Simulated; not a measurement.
# CrCl2, a composed functional: a self-consistent calculation at fixed positions

Program: an electronic-structure code (development build), plane waves with its own PAW datasets. The cell is a known structure type with other elements put in, at an estimated volume. It was generated, and needn't be a real material.

## Input

Lengths are in Å, energies in eV and positions fractional. Keys for the starting density, mixing and convergence are left out.

```yaml
crystal:
  lattice:
    - [3.50953191, 0.0, 0.0]
    - [-1.75476546, 3.03934613, 0.0]
    - [0.0, -2.02622777, 5.72202015]
  atoms:
    - { symbol: Cr, position: [0.0, 0.0, 0.0], spin: 3.0 }
    - { symbol: Cl, position: [0.25, 0.5, 0.75], spin: 0.0 }
    - { symbol: Cl, position: [0.75, 0.5, 0.25], spin: 0.0 }
kpoints:
  mp_grid: { grid: [4, 4, 2], shift: [0, 0, 0] }
magnetization:
  spin_polarized: true
scf:
  occupations: { method: fermi_dirac }
hamiltonian:
  pseudopotentials: { kind: paw }
  xc:
    exchange: pbe
    correlation: pbe
    exx: { coeff: 0.142, omega: 0.257 }
basis:
  ecutwfc: 420
```

## Result

The hybrid ran on the mesh above. Its free energy and density were then corrected to a 6×6×3 mesh, by adding the change that a PBE run showed between the two meshes.

- Free energy: -5540.0043 eV per cell, -1846.6681 eV per atom (its zero depends on the PAW datasets)
- Valence electrons: 28
- k-points at the start of the run: 14
- Spin: collinear
- Total spin moment of the cell: about 4.0 μB

Electrons near each atom are the smooth valence density's integral over a sphere (radii in Å: Cr 1.40, Cl 1.28). The spheres may overlap, only waves up to 11 Å⁻¹ are summed, and the values aren't ionic charges. The spin moments are the program's own, from other spheres that don't overlap.

| Atom | Electrons | Spin moment, μB |
|---|---|---|
| Cr 1 | 13.07 | 3.48 |
| Cl 2 | 6.30 | 0.03 |
| Cl 3 | 6.30 | 0.03 |

Long-wave Fourier components of the smooth valence density, as the integral over the cell of the density times exp(-iG·r), in electrons:

| h k l | d, Å | Re | Im |
|---|---|---|---|
| 0 0 1 | 5.722 | 12.2 | 0.00 |
| 0 1 -1 | 2.993 | 9.35 | 0.00 |
| 1 0 0 | 2.993 | 9.31 | 0.00 |
| 1 -1 0 | 2.993 | 9.31 | 0.00 |
| 0 1 0 | 2.865 | 2.53 | 0.00 |
| 1 0 -1 | 2.865 | 2.53 | 0.00 |
| 1 -1 1 | 2.865 | 2.53 | 0.00 |
| 0 0 2 | 2.861 | 2.58 | 0.00 |
| 0 1 -2 | 2.480 | 13.4 | 0.00 |
| 1 0 1 | 2.480 | 13.2 | 0.00 |
| 1 -1 -1 | 2.480 | 13.2 | 0.00 |
| 0 1 1 | 2.276 | 7.51 | 0.00 |
| 1 0 -2 | 2.276 | 7.55 | 0.00 |
| 1 -1 2 | 2.276 | 7.55 | 0.00 |

This state isn't known to be the ground state. The atoms' spin moments are those before the correction to the finer mesh.
